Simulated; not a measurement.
# OC3H8, a composed functional: a self-consistent calculation at fixed positions

Program: an electronic-structure code (development build), plane waves with its own PAW datasets. The system is an isolated atom, molecule or cluster in a periodic box.

## Input

Lengths are in Å, energies in eV and positions fractional. Keys for the starting density, mixing and convergence are left out.

```yaml
crystal:
  lattice:
    - [12.965542, 0.0, 0.0]
    - [0.0, 12.298513, 0.0]
    - [0.0, 0.0, 13.586047]
  atoms:
    - { symbol: O, position: [0.487989207, 0.390574324, 0.484635196] }
    - { symbol: C, position: [0.556555121, 0.444911518, 0.423758287] }
    - { symbol: C, position: [0.488664363, 0.43986529, 0.578309764] }
    - { symbol: C, position: [0.430439474, 0.549072554, 0.574589352] }
    - { symbol: H, position: [0.557725298, 0.408654884, 0.350949816] }
    - { symbol: H, position: [0.632254426, 0.437292704, 0.454482188] }
    - { symbol: H, position: [0.535614885, 0.528817214, 0.416547531] }
    - { symbol: H, position: [0.44931182, 0.387690832, 0.629552066] }
    - { symbol: H, position: [0.566819083, 0.451758157, 0.601037974] }
    - { symbol: H, position: [0.402308045, 0.568552816, 0.649050184] }
    - { symbol: H, position: [0.367745574, 0.541892631, 0.524031321] }
    - { symbol: H, position: [0.480558763, 0.612309168, 0.550625157] }
kpoints:
  mp_grid: { grid: [1, 1, 1], shift: [0, 0, 0] }
magnetization:
  spin_polarized: false
scf:
  occupations: { method: fixed }
hamiltonian:
  pseudopotentials: { kind: paw }
  xc:
    exchange: pbe
    correlation: pbe
    exx: { coeff: 0.432, omega: 0.178 }
basis:
  ecutwfc: 420
```

## Result

- Free energy: -1448.4286 eV per cell, -120.7024 eV per atom (its zero depends on the PAW datasets)
- Valence electrons: 26
- k-points at the start of the run: 1
- Spin: not polarised

Electrons near each atom are the smooth valence density's integral over a sphere (radii in Å: O 0.95, C 1.06, H 0.66). The spheres may overlap, only waves up to 11 Å⁻¹ are summed, and the values aren't ionic charges.

| Atom | Electrons |
|---|---|
| O 1 | 6.06 |
| C 2 | 4.92 |
| C 3 | 4.86 |
| C 4 | 4.68 |
| H 5 | 0.90 |
| H 6 | 0.92 |
| H 7 | 0.92 |
| H 8 | 0.92 |
| H 9 | 0.93 |
| H 10 | 0.87 |
| H 11 | 0.91 |
| H 12 | 0.92 |

Long-wave Fourier components of the smooth valence density, as its integral over the cell times exp(-iG·r), in electrons:

| h k l | d, Å | Re | Im |
|---|---|---|---|
| 0 0 1 | 13.586 | -22.6 | 2.18 |
| 1 0 0 | 12.966 | -23.7 | -1.10 |
| 0 1 0 | 12.299 | -22.3 | -5.74 |
| 1 0 1 | 9.380 | 23.2 | -0.98 |
| 1 0 -1 | 9.380 | 18.1 | 2.91 |
| 0 1 1 | 9.118 | 18.1 | 3.24 |
| 0 1 -1 | 9.118 | 20.6 | 7.15 |
| 1 1 0 | 8.923 | 21.6 | 6.49 |
| 1 -1 0 | 8.923 | 18.9 | -4.69 |
| 1 1 1 | 7.458 | -19.9 | -4.11 |
| 1 1 -1 | 7.458 | -17.4 | -7.56 |
| 1 -1 1 | 7.458 | -19.8 | 6.03 |
| 1 -1 -1 | 7.458 | -13.3 | 2.51 |
| 0 0 2 | 6.793 | 14.4 | -3.14 |

This state isn't known to be the ground state.
